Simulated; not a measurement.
# KNa3Cl4, a composed functional: a self-consistent calculation at fixed positions

Program: an electronic-structure code (development build), plane waves with its own PAW datasets. The cell is a crystal's, with a point defect. It was generated, and needn't be a real material.

## Input

Lengths are in Å, energies in eV and positions fractional. Keys for the starting density, mixing and convergence are left out.

```yaml
crystal:
  lattice:
    - [-2.869076, -0.028691, 2.903214]
    - [2.812745, -5.620194, 2.904267]
    - [2.812416, 5.562482, 2.789172]
  atoms:
    - { symbol: K, position: [0.983854, 0.999599, 0.992673] }
    - { symbol: Na, position: [0.989394, 0.497015, 0.494588] }
    - { symbol: Na, position: [0.525401, 0.002909, 0.495254] }
    - { symbol: Na, position: [0.496437, 0.491277, 0.016587] }
    - { symbol: Cl, position: [0.996608, 0.261798, 0.750289] }
    - { symbol: Cl, position: [0.995721, 0.748393, 0.254664] }
    - { symbol: Cl, position: [0.484887, 0.262911, 0.255727] }
    - { symbol: Cl, position: [0.521148, 0.748396, 0.751153] }
kpoints:
  mp_grid: { grid: [5, 3, 3], shift: [0.0, 0.0, 0.0] }
magnetization:
  spin_polarized: false
scf:
  occupations: { method: tetrahedron }
  lower_state_search: "off"
hamiltonian:
  pseudopotentials: { kind: paw }
  xc: { exchange: r2scan, correlation: pbesol }
basis:
  ecutwfc: 500
```

## Result

- Free energy: -10380.3329 eV per cell, -1297.5416 eV per atom (its zero depends on the PAW datasets)
- Valence electrons: 64
- k-points at the start of the run: 23
- Spin: not polarised

Electrons near each atom are the smooth valence density's integral over a sphere (radii in Å: K 1.40, Na 1.40, Cl 1.28). The spheres may overlap, only waves up to 11 Å⁻¹ are summed, and the values aren't ionic charges.

| Atom | Electrons |
|---|---|
| K 1 | 7.95 |
| Na 2 | 8.26 |
| Na 3 | 8.22 |
| Na 4 | 8.25 |
| Cl 5 | 6.29 |
| Cl 6 | 6.29 |
| Cl 7 | 6.31 |
| Cl 8 | 6.30 |

Long-wave Fourier components of the smooth valence density, as its integral over the cell times exp(-iG·r), in electrons:

| h k l | d, Å | Re | Im |
|---|---|---|---|
| 0 1 0 | 6.552 | -1.58 | -0.67 |
| 0 0 1 | 6.464 | -0.89 | -0.98 |
| 0 1 -1 | 5.590 | -0.48 | -1.29 |
| 1 0 0 | 4.081 | -0.91 | 2.58 |
| 0 1 1 | 4.001 | -1.04 | 1.06 |
| 1 1 0 | 3.492 | -2.19 | 1.82 |
| 1 0 1 | 3.453 | -2.33 | -0.17 |
| 1 0 -1 | 3.449 | -0.44 | -2.13 |
| 1 -1 0 | 3.437 | -0.24 | 0.99 |
| 0 2 -1 | 3.397 | -1.31 | 1.68 |
| 0 1 -2 | 3.360 | -0.43 | -2.50 |
| 1 1 -1 | 3.319 | 9.68 | 0.70 |
| 0 2 0 | 3.276 | 10.1 | 1.88 |
| 1 -1 1 | 3.274 | 9.96 | -0.65 |

This state isn't known to be the ground state.
